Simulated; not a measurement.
# LuMo6S8, PBE: a self-consistent calculation at fixed positions

Program: an electronic-structure code (development build), plane waves with its own PAW datasets. The cell is a slab in vacuum. It was generated, and needn't be a real material.

## Input

Lengths are in Å, energies in eV and positions fractional. Keys for the starting density, mixing and convergence are left out.

```yaml
crystal:
  lattice:
    - [6.415054, 0.0, 0.0]
    - [0.262595, -6.609226, 0.0]
    - [0.0, 0.0, 17.790565]
  atoms:
    - { symbol: Lu, position: [0.985318, 0.001903, 0.116244] }
    - { symbol: Mo, position: [0.573005, 0.233158, 0.255111] }
    - { symbol: Mo, position: [0.232688, 0.415734, 0.307923] }
    - { symbol: Mo, position: [0.430277, 0.551333, 0.186464] }
    - { symbol: Mo, position: [0.445699, 0.782208, 0.320319] }
    - { symbol: Mo, position: [0.78643, 0.587261, 0.265353] }
    - { symbol: Mo, position: [0.583845, 0.425641, 0.034261] }
    - { symbol: S, position: [0.748578, 0.385522, 0.155136] }
    - { symbol: S, position: [0.360714, 0.134347, 0.025209] }
    - { symbol: S, position: [0.140861, 0.764774, 0.242486] }
    - { symbol: S, position: [0.236215, 0.62907, 0.059563] }
    - { symbol: S, position: [0.646445, 0.867669, 0.199501] }
    - { symbol: S, position: [0.876926, 0.256261, 0.339612] }
    - { symbol: S, position: [0.218785, 0.241143, 0.190812] }
    - { symbol: S, position: [0.764454, 0.762037, 0.028383] }
kpoints:
  mp_grid: { grid: [3, 3, 1], shift: [0.0, 0.5, 0.0] }
magnetization:
  spin_polarized: false
scf:
  occupations: { method: fermi_dirac }
  lower_state_search: "off"
hamiltonian:
  pseudopotentials: { kind: paw }
  xc: pbe
basis:
  ecutwfc: 420
```

## Result

- Free energy: -51684.2699 eV per cell, -3445.6180 eV per atom (its zero depends on the PAW datasets)
- Energy extrapolated to zero smearing: -51684.0313 eV per cell
- Valence electrons: 157
- k-points at the start of the run: 5
- Spin: not polarised

Electrons near each atom are the smooth valence density's integral over a sphere (radii in Å: Lu 1.40, Mo 1.40, S 1.32). The spheres may overlap, only waves up to 11 Å⁻¹ are summed, and the values aren't ionic charges.

| Atom | Electrons |
|---|---|
| Lu 1 | 22.72 |
| Mo 2 | 12.80 |
| Mo 3 | 12.61 |
| Mo 4 | 12.94 |
| Mo 5 | 12.53 |
| Mo 6 | 12.78 |
| Mo 7 | 12.36 |
| S 8 | 5.73 |
| S 9 | 5.12 |
| S 10 | 5.46 |
| S 11 | 5.13 |
| S 12 | 5.51 |
| S 13 | 5.28 |
| S 14 | 5.50 |
| S 15 | 5.17 |

Long-wave Fourier components of the smooth valence density, as its integral over the cell times exp(-iG·r), in electrons:

| h k l | d, Å | Re | Im |
|---|---|---|---|
| 0 0 1 | 17.791 | 46.1 | -115 |
| 0 0 2 | 8.895 | -42.1 | -31.1 |
| 0 1 0 | 6.609 | -16.5 | -1.56 |
| 1 0 0 | 6.410 | -14.8 | 3.83 |
| 0 1 1 | 6.196 | 4.95 | 12.6 |
| 0 1 -1 | 6.196 | 5.28 | -16.1 |
| 1 0 1 | 6.030 | 3.02 | 16.8 |
| 1 0 -1 | 6.030 | 0.95 | -4.06 |
| 0 0 3 | 5.930 | 13.7 | 9.84 |
| 0 1 2 | 5.305 | 12.8 | -15.4 |
| 0 1 -2 | 5.305 | 15.5 | 12.1 |
| 1 0 2 | 5.200 | 15.5 | -10.9 |
| 1 0 -2 | 5.200 | 3.19 | 15.0 |
| 1 1 0 | 4.696 | 28.2 | 1.88 |

This state isn't known to be the ground state.
